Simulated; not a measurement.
# Y2Sm2C2O6, PBE: a self-consistent calculation at fixed positions

Program: an electronic-structure code (development build), plane waves with its own PAW datasets. The cell is a known structure type with other elements put in, then strained and with its atoms displaced. It was generated, and needn't be a real material.

## Input

Lengths are in Å, energies in eV and positions fractional. Keys for the starting density, mixing and convergence are left out.

```yaml
crystal:
  lattice:
    - [5.270486, -0.074335, -0.029371]
    - [-2.699619, 4.653656, 0.084964]
    - [-0.071039, 0.196272, 12.789852]
  atoms:
    - { symbol: "Y", position: [0.346014, 0.677358, 0.306613] }
    - { symbol: "Y", position: [0.663948, 0.332535, 0.812791] }
    - { symbol: Sm, position: [0.346847, 0.673663, 0.999392] }
    - { symbol: Sm, position: [0.687241, 0.340602, 0.506159] }
    - { symbol: C, position: [0.984122, 0.009918, 0.423007] }
    - { symbol: C, position: [0.010544, 0.992493, 0.923598] }
    - { symbol: O, position: [0.14428, 0.856322, 0.435038] }
    - { symbol: O, position: [0.278738, 0.095018, 0.923493] }
    - { symbol: O, position: [0.119169, 0.287309, 0.420495] }
    - { symbol: O, position: [0.893866, 0.161072, 0.928994] }
    - { symbol: O, position: [0.705619, 0.877892, 0.42714] }
    - { symbol: O, position: [0.834308, 0.721965, 0.916793] }
kpoints:
  mp_grid: { grid: [4, 4, 2], shift: [0.5, 0.0, 0.0] }
magnetization:
  spin_polarized: false
scf:
  occupations: { method: fermi_dirac }
  lower_state_search: "off"
hamiltonian:
  pseudopotentials: { kind: paw }
  xc: pbe
basis:
  ecutwfc: 420
```

## Result

- Free energy: -28084.6411 eV per cell, -2340.3868 eV per atom (its zero depends on the PAW datasets)
- Energy extrapolated to zero smearing: -28083.6947 eV per cell
- Valence electrons: 98
- k-points at the start of the run: 16
- Spin: not polarised

Electrons near each atom are the smooth valence density's integral over a sphere (radii in Å: Y 1.40, Sm 1.40, C 1.06, O 0.95). The spheres may overlap, only waves up to 11 Å⁻¹ are summed, and the values aren't ionic charges.

| Atom | Electrons |
|---|---|
| Y 1 | 8.74 |
| Y 2 | 8.78 |
| Sm 3 | 13.64 |
| Sm 4 | 13.62 |
| C 5 | 5.57 |
| C 6 | 6.13 |
| O 7 | 5.73 |
| O 8 | 6.08 |
| O 9 | 5.97 |
| O 10 | 5.90 |
| O 11 | 6.01 |
| O 12 | 6.01 |

Long-wave Fourier components of the smooth valence density, as its integral over the cell times exp(-iG·r), in electrons:

| h k l | d, Å | Re | Im |
|---|---|---|---|
| 0 0 1 | 12.785 | 0.16 | 0.93 |
| 0 0 2 | 6.392 | 37.3 | 43.5 |
| 1 -1 0 | 4.631 | -4.60 | 2.02 |
| 0 1 0 | 4.614 | -1.08 | 1.18 |
| 1 0 0 | 4.522 | -2.10 | 1.50 |
| 1 -1 -1 | 4.389 | -13.5 | 7.88 |
| 0 1 1 | 4.382 | 14.4 | 10.6 |
| 1 -1 1 | 4.321 | 18.6 | 9.02 |
| 0 1 -1 | 4.298 | -12.5 | 10.9 |
| 1 0 1 | 4.271 | -15.5 | -10.8 |
| 0 0 3 | 4.262 | -1.57 | 2.38 |
| 1 0 -1 | 4.255 | 11.5 | -11.5 |
| 0 1 2 | 3.796 | 3.41 | 9.57 |
| 1 -1 -2 | 3.795 | 2.70 | -6.63 |

This state isn't known to be the ground state.
